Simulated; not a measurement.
# Cl8O2Cu4, r2SCAN: a self-consistent calculation at fixed positions

Program: an electronic-structure code (development build), plane waves with its own PAW datasets. The cell is a known structure type with other elements put in, then strained and with its atoms displaced. It was generated, and needn't be a real material.

## Input

Lengths are in Å, energies in eV and positions fractional. Keys for the starting density, mixing and convergence are left out.

```yaml
crystal:
  lattice:
    - [4.837072, 3.850681, 0.103442]
    - [4.76983, -3.766426, -0.020786]
    - [-0.066187, -0.124645, -7.49213]
  atoms:
    - { symbol: Cl, position: [0.757853, 0.774879, 0.995439] }
    - { symbol: Cl, position: [0.706291, 0.744732, 0.508527] }
    - { symbol: Cl, position: [0.235454, 0.239971, 0.987519] }
    - { symbol: Cl, position: [0.293892, 0.264888, 0.488656] }
    - { symbol: O, position: [0.958159, 0.987847, 0.996421] }
    - { symbol: O, position: [0.459545, 0.51704, 0.48216] }
    - { symbol: Cu, position: [0.986993, 0.507001, 0.749955] }
    - { symbol: Cu, position: [0.520995, 0.961668, 0.250339] }
    - { symbol: Cu, position: [0.037858, 0.434937, 0.268068] }
    - { symbol: Cu, position: [0.485377, 0.006194, 0.731832] }
    - { symbol: Cl, position: [0.787667, 0.191991, 0.767474] }
    - { symbol: Cl, position: [0.708058, 0.30488, 0.309633] }
    - { symbol: Cl, position: [0.184669, 0.828498, 0.1891] }
    - { symbol: Cl, position: [0.307377, 0.713396, 0.692729] }
kpoints:
  mp_grid: { grid: [3, 3, 3], shift: [0.0, 0.0, 0.5] }
magnetization:
  spin_polarized: false
scf:
  occupations: { method: fermi_dirac, width: 0.0207 }
  lower_state_search: "off"
hamiltonian:
  pseudopotentials: { kind: paw }
  xc: r2scan
basis:
  ecutwfc: 500
```

## Result

- Free energy: -36323.9272 eV per cell, -2594.5662 eV per atom (its zero depends on the PAW datasets)
- Energy extrapolated to zero smearing: -36323.9245 eV per cell
- Valence electrons: 144
- k-points at the start of the run: 14
- Spin: not polarised

Electrons near each atom are the smooth valence density's integral over a sphere (radii in Å: Cl 1.28, O 0.95, Cu 1.40). The spheres may overlap, only waves up to 11 Å⁻¹ are summed, and the values aren't ionic charges.

| Atom | Electrons |
|---|---|
| Cl 1 | 6.13 |
| Cl 2 | 6.20 |
| Cl 3 | 6.16 |
| Cl 4 | 6.20 |
| O 5 | 5.29 |
| O 6 | 5.30 |
| Cu 7 | 18.02 |
| Cu 8 | 18.12 |
| Cu 9 | 18.15 |
| Cu 10 | 18.30 |
| Cl 11 | 6.16 |
| Cl 12 | 6.15 |
| Cl 13 | 6.14 |
| Cl 14 | 6.16 |

Long-wave Fourier components of the smooth valence density, as its integral over the cell times exp(-iG·r), in electrons:

| h k l | d, Å | Re | Im |
|---|---|---|---|
| 0 0 1 | 7.488 | -5.55 | 0.51 |
| 1 0 0 | 6.017 | -2.58 | -1.41 |
| 0 1 0 | 5.917 | 3.03 | -2.00 |
| 1 1 0 | 4.802 | -55.9 | -4.07 |
| 1 0 -1 | 4.776 | 18.1 | 1.54 |
| 0 1 1 | 4.677 | 10.7 | 1.33 |
| 0 1 -1 | 4.609 | 17.1 | 1.76 |
| 1 0 1 | 4.609 | 13.2 | 1.80 |
| 1 1 -1 | 4.074 | 5.51 | 2.48 |
| 1 1 1 | 4.012 | -1.53 | 0.72 |
| 1 -1 0 | 3.807 | -45.9 | 13.7 |
| 0 0 2 | 3.744 | -49.5 | 0.46 |
| 1 -1 -1 | 3.439 | -4.57 | 2.75 |
| 1 -1 1 | 3.349 | 13.9 | -6.99 |

This state isn't known to be the ground state.
